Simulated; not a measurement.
# Th2Co4, r2SCAN: a self-consistent calculation at fixed positions

Program: an electronic-structure code (development build), plane waves with its own PAW datasets. The cell is strained, with displaced atoms. It was generated, and needn't be a real material.

## Input

Lengths are in Å, energies in eV and positions fractional. Keys for the starting density, mixing and convergence are left out.

```yaml
crystal:
  lattice:
    - [-2.045492, 1.949843, 4.870113]
    - [4.111544, -0.059822, 0.033066]
    - [1.925849, 6.070046, -5.010046]
  atoms:
    - { symbol: Th, position: [0.982568, 0.000614, 0.000857] }
    - { symbol: Th, position: [0.477709, 0.985509, 0.492519] }
    - { symbol: Co, position: [0.141793, 0.273186, 0.626511] }
    - { symbol: Co, position: [0.60919, 0.229672, 0.121296] }
    - { symbol: Co, position: [0.383041, 0.76004, 0.870928] }
    - { symbol: Co, position: [0.849462, 0.734428, 0.381462] }
kpoints:
  mp_grid: { grid: [4, 5, 3], shift: [0.5, 0.0, 0.0] }
magnetization:
  spin_polarized: false
scf:
  occupations: { method: fermi_dirac }
  lower_state_search: "off"
hamiltonian:
  pseudopotentials: { kind: paw }
  xc: r2scan
basis:
  ecutwfc: 500
```

## Result

- Free energy: -47007.5010 eV per cell, -7834.5835 eV per atom (its zero depends on the PAW datasets)
- Energy extrapolated to zero smearing: -47007.2258 eV per cell
- Valence electrons: 92
- k-points at the start of the run: 30
- Spin: not polarised

Electrons near each atom are the smooth valence density's integral over a sphere (radii in Å: Th 1.40, Co 1.39). The spheres may overlap, only waves up to 11 Å⁻¹ are summed, and the values aren't ionic charges.

| Atom | Electrons |
|---|---|
| Th 1 | 8.38 |
| Th 2 | 8.43 |
| Co 3 | 16.16 |
| Co 4 | 16.17 |
| Co 5 | 16.18 |
| Co 6 | 16.15 |

Long-wave Fourier components of the smooth valence density, as its integral over the cell times exp(-iG·r), in electrons:

| h k l | d, Å | Re | Im |
|---|---|---|---|
| 0 0 1 | 7.513 | -0.38 | 0.63 |
| 1 0 0 | 4.992 | -4.61 | -0.26 |
| 1 0 -1 | 4.919 | -45.2 | 0.03 |
| 0 1 0 | 3.813 | 10.4 | 0.68 |
| 1 -1 -1 | 3.772 | 9.69 | 0.64 |
| 0 0 2 | 3.756 | 11.8 | 0.39 |
| 1 0 1 | 3.667 | 11.6 | 1.45 |
| 1 -1 0 | 3.618 | -0.24 | 1.51 |
| 1 0 -2 | 3.581 | 4.39 | 2.53 |
| 0 1 1 | 3.554 | 3.90 | -2.79 |
| 0 1 -1 | 3.265 | 4.47 | -0.02 |
| 1 -1 -2 | 3.168 | 0.53 | -2.09 |
| 1 -1 1 | 2.912 | -42.4 | -0.32 |
| 0 1 2 | 2.828 | -41.6 | 0.41 |

This state isn't known to be the ground state.
